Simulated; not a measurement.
# Pt4Cd4Sr4, a composed functional: a self-consistent calculation at fixed positions

Program: an electronic-structure code (development build), plane waves with its own PAW datasets. The cell matches entry 2240266 of the Crystallography Open Database, at 0.983 times its volume per atom.

## Input

Lengths are in Å, energies in eV and positions fractional. Keys for the starting density, mixing and convergence are left out.

```yaml
crystal:
  lattice:
    - [7.53163113, 0.0, 0.0]
    - [0.0, 4.45188325, 0.0]
    - [0.0, 0.0, 8.58907024]
  atoms:
    - { symbol: Pt, position: [0.27016, 0.25, 0.37717] }
    - { symbol: Pt, position: [0.22984, 0.75, 0.87717] }
    - { symbol: Pt, position: [0.77016, 0.25, 0.12283] }
    - { symbol: Pt, position: [0.72984, 0.75, 0.62283] }
    - { symbol: Cd, position: [0.14353, 0.25, 0.0655] }
    - { symbol: Cd, position: [0.35647, 0.75, 0.5655] }
    - { symbol: Cd, position: [0.64353, 0.25, 0.4345] }
    - { symbol: Cd, position: [0.85647, 0.75, 0.9345] }
    - { symbol: Sr, position: [0.02883, 0.25, 0.68094] }
    - { symbol: Sr, position: [0.47117, 0.75, 0.18094] }
    - { symbol: Sr, position: [0.52883, 0.25, 0.81906] }
    - { symbol: Sr, position: [0.97117, 0.75, 0.31906] }
kpoints:
  mp_grid: { grid: [3, 4, 2], shift: [0.0, 0.5, 0.5] }
magnetization:
  spin_polarized: false
scf:
  occupations: { method: fermi_dirac }
  lower_state_search: "off"
hamiltonian:
  pseudopotentials: { kind: paw }
  xc: { exchange: r2scan, correlation: pbe }
basis:
  ecutwfc: 500
```

## Result

- Free energy: -97437.9610 eV per cell, -8119.8301 eV per atom (its zero depends on the PAW datasets)
- Energy extrapolated to zero smearing: -97437.9084 eV per cell
- Valence electrons: 192
- k-points at the start of the run: 4
- Spin: not polarised

Electrons near each atom are the smooth valence density's integral over a sphere (radii in Å: Pt 1.40, Cd 1.40, Sr 1.40). The spheres may overlap, only waves up to 11 Å⁻¹ are summed, and the values aren't ionic charges.

| Atom | Electrons |
|---|---|
| Pt 1 | 17.02 |
| Pt 2 | 17.02 |
| Pt 3 | 17.02 |
| Pt 4 | 17.02 |
| Cd 5 | 18.82 |
| Cd 6 | 18.82 |
| Cd 7 | 18.82 |
| Cd 8 | 18.82 |
| Sr 9 | 8.08 |
| Sr 10 | 8.08 |
| Sr 11 | 8.08 |
| Sr 12 | 8.08 |

Long-wave Fourier components of the smooth valence density, as its integral over the cell times exp(-iG·r), in electrons:

| h k l | d, Å | Re | Im |
|---|---|---|---|
| 1 0 1 | 5.663 | 33.1 | 0.00 |
| 1 0 -1 | 5.663 | 33.1 | 0.00 |
| 0 0 2 | 4.295 | 28.8 | 0.00 |
| 0 1 1 | 3.953 | -40.7 | 0.00 |
| 0 1 -1 | 3.953 | 40.7 | 0.00 |
| 2 0 0 | 3.766 | -43.2 | 0.00 |
| 1 0 2 | 3.731 | 13.2 | 0.00 |
| 1 0 -2 | 3.731 | -13.2 | 0.00 |
| 1 1 1 | 3.500 | -5.50 | 0.00 |
| 1 1 -1 | 3.500 | -5.50 | 0.00 |
| 1 -1 1 | 3.500 | 5.50 | 0.00 |
| 1 -1 -1 | 3.500 | 5.50 | 0.00 |
| 2 0 1 | 3.449 | -7.40 | 0.00 |
| 2 0 -1 | 3.449 | 7.40 | 0.00 |

This state isn't known to be the ground state.
